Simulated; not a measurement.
# In3Dy3Pt3, a composed functional: a self-consistent calculation at fixed positions

Program: an electronic-structure code (development build), plane waves with its own PAW datasets. The cell matches entry 1524354 of the Crystallography Open Database, at 0.988 times its volume per atom.

## Input

Lengths are in Å, energies in eV and positions fractional. Keys for the starting density, mixing and convergence are left out.

```yaml
crystal:
  lattice:
    - [3.775123, 6.538703, 0.0]
    - [-3.775123, 6.538703, 0.0]
    - [0.0, 0.0, 3.834888]
  atoms:
    - { symbol: In, position: [0.245, 0.755, 0.0] }
    - { symbol: In, position: [0.755, 0.0, 0.0] }
    - { symbol: In, position: [0.0, 0.245, 0.0] }
    - { symbol: Dy, position: [0.585, 0.415, 0.5] }
    - { symbol: Dy, position: [0.415, 0.0, 0.5] }
    - { symbol: Dy, position: [0.0, 0.585, 0.5] }
    - { symbol: Pt, position: [0.3333, 0.3334, 0.0] }
    - { symbol: Pt, position: [0.6667, 0.6666, 0.0] }
    - { symbol: Pt, position: [0.0, 0.0, 0.5] }
kpoints:
  mp_grid: { grid: [3, 3, 5], shift: [0.0, 0.0, 0.5] }
magnetization:
  spin_polarized: false
scf:
  occupations: { method: fermi_dirac }
hamiltonian:
  pseudopotentials: { kind: paw }
  xc: { exchange: r2scan, correlation: pbesol }
basis:
  ecutwfc: 500
```

## Result

- Free energy: -86397.2166 eV per cell, -9599.6907 eV per atom (its zero depends on the PAW datasets)
- Energy extrapolated to zero smearing: -86396.7846 eV per cell
- Valence electrons: 153
- k-points at the start of the run: 23 (the crystal's symmetry wasn't imposed)
- Spin: not polarised

Electrons near each atom are the smooth valence density's integral over a sphere (radii in Å: In 1.40, Dy 1.40, Pt 1.40). The spheres may overlap, only waves up to 11 Å⁻¹ are summed, and the values aren't ionic charges.

| Atom | Electrons |
|---|---|
| In 1 | 11.68 |
| In 2 | 11.67 |
| In 3 | 11.67 |
| Dy 4 | 17.86 |
| Dy 5 | 17.86 |
| Dy 6 | 17.86 |
| Pt 7 | 17.11 |
| Pt 8 | 17.11 |
| Pt 9 | 17.31 |

Long-wave Fourier components of the smooth valence density, as its integral over the cell times exp(-iG·r), in electrons:

| h k l | d, Å | Re | Im |
|---|---|---|---|
| 0 1 0 | 6.539 | -0.74 | 0.00 |
| 1 0 0 | 6.539 | -0.72 | 0.00 |
| 1 1 0 | 6.539 | -0.72 | 0.00 |
| 0 0 1 | 3.835 | -3.30 | 0.00 |
| 1 -1 0 | 3.775 | 12.7 | -10.1 |
| 1 2 0 | 3.775 | 12.7 | -10.1 |
| 2 1 0 | 3.775 | 12.7 | 10.1 |
| 0 1 1 | 3.308 | -5.47 | 0.00 |
| 0 1 -1 | 3.308 | -5.47 | 0.00 |
| 1 0 1 | 3.308 | -5.46 | 0.00 |
| 1 0 -1 | 3.308 | -5.46 | 0.00 |
| 1 1 1 | 3.308 | -5.46 | 0.00 |
| 1 1 -1 | 3.308 | -5.46 | 0.00 |
| 0 2 0 | 3.269 | 18.1 | -0.01 |

This state isn't known to be the ground state.
